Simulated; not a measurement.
# Pb2Br2F2, PBE: a self-consistent calculation at fixed positions

Program: an electronic-structure code (development build), plane waves with its own PAW datasets. The cell is strained, with displaced atoms. It was generated, and needn't be a real material.

## Input

Lengths are in Å, energies in eV and positions fractional. Keys for the starting density, mixing and convergence are left out.

```yaml
crystal:
  lattice:
    - [4.122642, 0.081875, 0.040432]
    - [0.081875, 3.949654, 0.081224]
    - [0.073416, 0.147485, 7.195743]
  atoms:
    - { symbol: Pb, position: [0.977395, 0.549913, 0.191706] }
    - { symbol: Pb, position: [0.514725, 0.024316, 0.798932] }
    - { symbol: Br, position: [0.016773, 0.500464, 0.642642] }
    - { symbol: Br, position: [0.533636, 0.025676, 0.340609] }
    - { symbol: F, position: [0.473246, 0.476227, 0.003883] }
    - { symbol: F, position: [0.993303, 0.990326, 0.016786] }
kpoints:
  mp_grid: { grid: [5, 5, 3], shift: [0.0, 0.5, 0.0] }
magnetization:
  spin_polarized: false
scf:
  occupations: { method: fermi_dirac }
  lower_state_search: "off"
hamiltonian:
  pseudopotentials: { kind: paw }
  xc: pbe
basis:
  ecutwfc: 420
```

## Result

- Free energy: -30999.0628 eV per cell, -5166.5105 eV per atom (its zero depends on the PAW datasets)
- Energy extrapolated to zero smearing: -30999.0628 eV per cell
- Valence electrons: 56
- k-points at the start of the run: 38
- Spin: not polarised

Electrons near each atom are the smooth valence density's integral over a sphere (radii in Å: Pb 1.40, Br 1.40, F 0.96). The spheres may overlap, only waves up to 11 Å⁻¹ are summed, and the values aren't ionic charges.

| Atom | Electrons |
|---|---|
| Pb 1 | 11.97 |
| Pb 2 | 11.83 |
| Br 3 | 6.13 |
| Br 4 | 6.17 |
| F 5 | 6.71 |
| F 6 | 6.74 |

Long-wave Fourier components of the smooth valence density, as its integral over the cell times exp(-iG·r), in electrons:

| h k l | d, Å | Re | Im |
|---|---|---|---|
| 0 0 1 | 7.190 | 14.4 | -1.06 |
| 1 0 0 | 4.120 | 0.11 | 1.93 |
| 0 1 0 | 3.945 | 0.33 | 0.22 |
| 1 0 1 | 3.604 | 1.54 | -11.0 |
| 0 0 2 | 3.595 | -4.43 | -2.56 |
| 1 0 -1 | 3.546 | -1.20 | 10.4 |
| 0 1 1 | 3.519 | 3.15 | 9.60 |
| 0 1 -1 | 3.401 | -3.11 | -8.82 |
| 1 1 0 | 2.908 | -8.87 | 6.46 |
| 1 -1 0 | 2.794 | -7.56 | -3.00 |
| 1 1 1 | 2.737 | 8.57 | 1.80 |
| 1 0 2 | 2.734 | 0.46 | -15.6 |
| 0 1 2 | 2.712 | 1.15 | 10.6 |
| 1 0 -2 | 2.684 | 1.27 | 11.2 |

This state isn't known to be the ground state.
